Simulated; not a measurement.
# Cu2B2Pr, r2SCAN +U: a self-consistent calculation at fixed positions

Program: an electronic-structure code (development build), plane waves with its own PAW datasets. The cell is a known structure type with other elements put in, then strained and with its atoms displaced. It was generated, and needn't be a real material.

## Input

Lengths are in Å, energies in eV and positions fractional. Keys for the starting density, mixing and convergence are left out.

```yaml
crystal:
  lattice:
    - [-0.092167, 3.687442, -0.031948]
    - [3.70259, -0.092167, -0.005265]
    - [1.811919, 1.838338, -4.624198]
  atoms:
    - { symbol: Cu, position: [0.74415, 0.252489, 0.51363], spin: 1.0 }
    - { symbol: Cu, position: [0.248164, 0.753991, 0.500309], spin: -1.0 }
    - { symbol: B, position: [0.377431, 0.362524, 0.264612], spin: 0.0 }
    - { symbol: B, position: [0.639388, 0.645194, 0.72601], spin: 0.0 }
    - { symbol: Pr, position: [0.989671, 0.998442, 0.999688], spin: 2.0 }
kpoints:
  mp_grid: { grid: [5, 5, 4], shift: [0.0, 0.5, 0.0] }
magnetization:
  spin_polarized: true
scf:
  occupations: { method: fermi_dirac }
hamiltonian:
  pseudopotentials: { kind: paw }
  xc: r2scan
  hubbard:
    projectors: all-electron-ortho-atomic
    sites:
      - { species: Cu, l: d, u_eff: 4.93 }
      - { species: Pr, l: f, u_eff: 2.27 }
basis:
  ecutwfc: 500
```

## Result

- Free energy: -20521.9221 eV per cell, -4104.3844 eV per atom (its zero depends on the PAW datasets)
- Energy extrapolated to zero smearing: -20521.8729 eV per cell
- Valence electrons: 57
- k-points at the start of the run: 51
- Spin: collinear
- Total spin moment of the cell: about 2.3 μB

Electrons near each atom are the smooth valence density's integral over a sphere (radii in Å: Cu 1.40, B 1.15, Pr 1.40). The spheres may overlap, only waves up to 11 Å⁻¹ are summed, and the values aren't ionic charges. The spin moments are the program's own, from other spheres that don't overlap.

| Atom | Electrons | Spin moment, μB |
|---|---|---|
| Cu 1 | 19.30 | 0.01 |
| Cu 2 | 19.30 | 0.01 |
| B 3 | 2.65 | 0.02 |
| B 4 | 2.72 | 0.01 |
| Pr 5 | 10.49 | 1.99 |

Long-wave Fourier components of the smooth valence density, as its integral over the cell times exp(-iG·r), in electrons:

| h k l | d, Å | Re | Im |
|---|---|---|---|
| 0 0 1 | 4.605 | -25.4 | 1.48 |
| 1 0 1 | 3.441 | 3.59 | 0.52 |
| 0 1 1 | 3.437 | 5.51 | -0.01 |
| 0 1 0 | 3.428 | 4.70 | 0.12 |
| 1 0 0 | 3.400 | 3.93 | 0.55 |
| 1 -1 0 | 2.678 | -20.8 | -1.05 |
| 1 1 1 | 2.547 | -20.7 | 1.29 |
| 1 0 2 | 2.379 | 6.94 | 0.14 |
| 0 1 2 | 2.366 | 2.97 | 0.32 |
| 0 1 -1 | 2.358 | 3.82 | -0.07 |
| 1 0 -1 | 2.338 | 6.22 | 0.21 |
| 1 -1 1 | 2.325 | 28.6 | 0.23 |
| 1 -1 -1 | 2.305 | 28.5 | 2.42 |
| 0 0 2 | 2.303 | 26.9 | -2.29 |

This state isn't known to be the ground state. An open f shell has many self-consistent states, and a run often ends in a higher one.
